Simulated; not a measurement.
# U6Si2, r2SCAN: a self-consistent calculation at fixed positions

Program: an electronic-structure code (development build), plane waves with its own PAW datasets. The cell matches entry 1534279 of the Crystallography Open Database, at 1.028 times its volume per atom.

## Input

Lengths are in Å, energies in eV and positions fractional. Keys for the starting density, mixing and convergence are left out.

```yaml
crystal:
  lattice:
    - [4.38558865, 0.0, 4.38558865]
    - [0.0, 4.38558865, 0.0]
    - [4.38558865, 0.0, -4.38558865]
  atoms:
    - { symbol: U, position: [0.25, 0.5, 0.75], spin: 2.0 }
    - { symbol: U, position: [0.75, 0.5, 0.25], spin: -2.0 }
    - { symbol: U, position: [0.0, 0.0, 0.5], spin: 2.0 }
    - { symbol: U, position: [0.5, 0.0, 0.0], spin: -2.0 }
    - { symbol: U, position: [0.25, 0.5, 0.25], spin: 2.0 }
    - { symbol: U, position: [0.75, 0.5, 0.75], spin: -2.0 }
    - { symbol: Si, position: [0.0, 0.0, 0.0], spin: 0.0 }
    - { symbol: Si, position: [0.5, 0.0, 0.5], spin: 0.0 }
kpoints:
  mp_grid: { grid: [3, 4, 3], shift: [0.5, 0.0, 0.5] }
magnetization:
  spin_polarized: true
scf:
  occupations: { method: fermi_dirac }
hamiltonian:
  pseudopotentials: { kind: paw }
  xc: r2scan
basis:
  ecutwfc: 500
```

## Result

- Free energy: -85874.0100 eV per cell, -10734.2512 eV per atom (its zero depends on the PAW datasets)
- Energy extrapolated to zero smearing: -85873.7688 eV per cell
- Valence electrons: 92
- k-points at the start of the run: 12
- Spin: collinear
- Total spin moment of the cell: about 0.0 μB

Electrons near each atom are the smooth valence density's integral over a sphere (radii in Å: U 1.40, Si 1.40). The spheres may overlap, only waves up to 11 Å⁻¹ are summed, and the values aren't ionic charges. The spin moments are the program's own, from other spheres that don't overlap.

| Atom | Electrons | Spin moment, μB |
|---|---|---|
| U 1 | 11.23 | 1.31 |
| U 2 | 11.23 | -1.31 |
| U 3 | 11.22 | 1.16 |
| U 4 | 11.22 | -1.16 |
| U 5 | 11.23 | 1.31 |
| U 6 | 11.23 | -1.31 |
| Si 7 | 3.45 | 0.00 |
| Si 8 | 3.45 | 0.00 |

Long-wave Fourier components of the smooth valence density, as the integral over the cell of the density times exp(-iG·r), in electrons:

| h k l | d, Å | Re | Im |
|---|---|---|---|
| 0 1 0 | 4.386 | -13.1 | 0.00 |
| 1 0 1 | 4.386 | -13.1 | 0.00 |
| 1 0 -1 | 4.386 | -13.1 | 0.00 |
| 0 0 2 | 3.101 | -8.94 | 0.00 |
| 1 1 1 | 3.101 | -8.94 | -0.01 |
| 1 1 -1 | 3.101 | -8.94 | -0.01 |
| 1 -1 1 | 3.101 | -8.94 | -0.01 |
| 1 -1 -1 | 3.101 | -8.94 | -0.01 |
| 2 0 0 | 3.101 | -9.05 | 0.02 |
| 0 1 2 | 2.532 | 24.1 | 0.00 |
| 0 1 -2 | 2.532 | 24.1 | 0.00 |
| 2 1 0 | 2.532 | 24.2 | -0.01 |
| 2 -1 0 | 2.532 | 24.2 | -0.01 |
| 0 2 0 | 2.193 | 15.8 | 0.00 |

This state isn't known to be the ground state. An open f shell has many self-consistent states, and a run often ends in a higher one.
